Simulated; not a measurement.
# SnCsCl3, PBE: a self-consistent calculation at fixed positions

Program: an electronic-structure code (development build), plane waves with its own PAW datasets. The cell is strained, with displaced atoms. It was generated, and needn't be a real material.

## Input

Lengths are in Å, energies in eV and positions fractional. Keys for the starting density, mixing and convergence are left out.

```yaml
crystal:
  lattice:
    - [5.563761, -0.077974, 0.068295]
    - [-0.077974, 5.560826, -0.026979]
    - [0.068295, -0.026979, 5.487632]
  atoms:
    - { symbol: Sn, position: [0.518318, 0.48036, 0.532888] }
    - { symbol: Cs, position: [0.031525, 0.013332, 0.999046] }
    - { symbol: Cl, position: [0.529158, 0.523012, 0.965016] }
    - { symbol: Cl, position: [0.000678, 0.45344, 0.489378] }
    - { symbol: Cl, position: [0.533476, 0.000331, 0.530945] }
kpoints:
  mp_grid: { grid: [3, 3, 4], shift: [0.5, 0.5, 0.5] }
magnetization:
  spin_polarized: false
scf:
  occupations: { method: fermi_dirac }
  lower_state_search: "off"
hamiltonian:
  pseudopotentials: { kind: paw }
  xc: pbe
basis:
  ecutwfc: 420
```

## Result

- Free energy: -14940.4588 eV per cell, -2988.0918 eV per atom (its zero depends on the PAW datasets)
- Energy extrapolated to zero smearing: -14940.4587 eV per cell
- Valence electrons: 44
- k-points at the start of the run: 18
- Spin: not polarised

Electrons near each atom are the smooth valence density's integral over a sphere (radii in Å: Sn 1.40, Cs 1.40, Cl 1.28). The spheres may overlap, only waves up to 11 Å⁻¹ are summed, and the values aren't ionic charges.

| Atom | Electrons |
|---|---|
| Sn 1 | 12.12 |
| Cs 2 | 6.67 |
| Cl 3 | 6.26 |
| Cl 4 | 6.21 |
| Cl 5 | 6.21 |

Long-wave Fourier components of the smooth valence density, as the integral over the cell of the density times exp(-iG·r), in electrons:

| h k l | d, Å | Re | Im |
|---|---|---|---|
| 1 0 0 | 5.561 | -10.9 | 2.34 |
| 0 1 0 | 5.559 | -10.7 | -2.78 |
| 0 0 1 | 5.486 | -10.9 | 4.33 |
| 1 -1 0 | 3.987 | 9.63 | -0.59 |
| 1 0 1 | 3.954 | 8.65 | -6.28 |
| 0 1 -1 | 3.923 | 9.31 | 4.54 |
| 0 1 1 | 3.887 | 9.24 | 1.12 |
| 1 1 0 | 3.878 | 9.33 | -3.03 |
| 1 0 -1 | 3.858 | 9.70 | 2.06 |
| 1 -1 1 | 3.263 | 7.01 | 1.55 |
| 1 -1 -1 | 3.189 | 5.96 | -2.52 |
| 1 1 1 | 3.183 | 5.79 | 0.13 |
| 1 1 -1 | 3.151 | 5.56 | -3.90 |
| 2 0 0 | 2.780 | 18.7 | -5.08 |

This state isn't known to be the ground state.
